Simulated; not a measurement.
# Sn4Fe2, PBE: a self-consistent calculation at fixed positions

Program: an electronic-structure code (development build), plane waves with its own PAW datasets. The cell is strained, with displaced atoms. It was generated, and needn't be a real material.

## Input

Lengths are in Å, energies in eV and positions fractional. Keys for the starting density, mixing and convergence are left out.

```yaml
crystal:
  lattice:
    - [-0.023841, 0.012951, 5.339987]
    - [3.304421, -3.305909, 2.647414]
    - [3.275638, 3.253285, -2.676676]
  atoms:
    - { symbol: Sn, position: [0.700774, 0.490819, 0.84509] }
    - { symbol: Sn, position: [0.139953, 0.191354, 0.484664] }
    - { symbol: Sn, position: [0.338247, 0.468603, 0.181533] }
    - { symbol: Sn, position: [0.822539, 0.834492, 0.480861] }
    - { symbol: Fe, position: [0.220861, 0.032204, 0.986652] }
    - { symbol: Fe, position: [0.778774, 0.998974, 0.987278] }
kpoints:
  mp_grid: { grid: [4, 4, 4], shift: [0.0, 0.0, 0.5] }
magnetization:
  spin_polarized: false
scf:
  occupations: { method: gaussian, width: 0.1116 }
  lower_state_search: "off"
hamiltonian:
  pseudopotentials: { kind: paw }
  xc: pbe
basis:
  ecutwfc: 420
```

## Result

- Free energy: -33056.6742 eV per cell, -5509.4457 eV per atom (its zero depends on the PAW datasets)
- Energy extrapolated to zero smearing: -33056.6458 eV per cell
- Valence electrons: 88
- k-points at the start of the run: 32
- Spin: not polarised

Electrons near each atom are the smooth valence density's integral over a sphere (radii in Å: Sn 1.40, Fe 1.40). The spheres may overlap, only waves up to 11 Å⁻¹ are summed, and the values aren't ionic charges.

| Atom | Electrons |
|---|---|
| Sn 1 | 12.33 |
| Sn 2 | 12.30 |
| Sn 3 | 12.31 |
| Sn 4 | 12.28 |
| Fe 5 | 15.80 |
| Fe 6 | 15.71 |

Long-wave Fourier components of the smooth valence density, as the integral over the cell of the density times exp(-iG·r), in electrons:

| h k l | d, Å | Re | Im |
|---|---|---|---|
| 0 1 0 | 4.687 | 15.3 | -6.22 |
| 0 0 1 | 4.613 | 16.5 | -0.95 |
| 1 0 -1 | 4.164 | 5.44 | -0.96 |
| 1 0 0 | 4.154 | 7.36 | 2.34 |
| 1 1 -1 | 4.135 | -0.66 | -2.25 |
| 1 1 0 | 4.128 | -1.33 | -0.56 |
| 0 1 1 | 3.290 | 6.97 | -1.07 |
| 0 1 -1 | 3.286 | 8.61 | -4.44 |
| 2 1 -1 | 2.670 | 8.42 | 3.86 |
| 1 -1 -1 | 2.600 | -15.5 | 0.07 |
| 1 -1 0 | 2.597 | 26.4 | 1.71 |
| 1 2 -1 | 2.579 | 22.8 | 0.12 |
| 1 2 0 | 2.578 | -18.6 | 0.20 |
| 1 0 -2 | 2.570 | 25.5 | -0.76 |

This state isn't known to be the ground state. Spin polarisation was switched off, and a magnetic state may lie much lower.
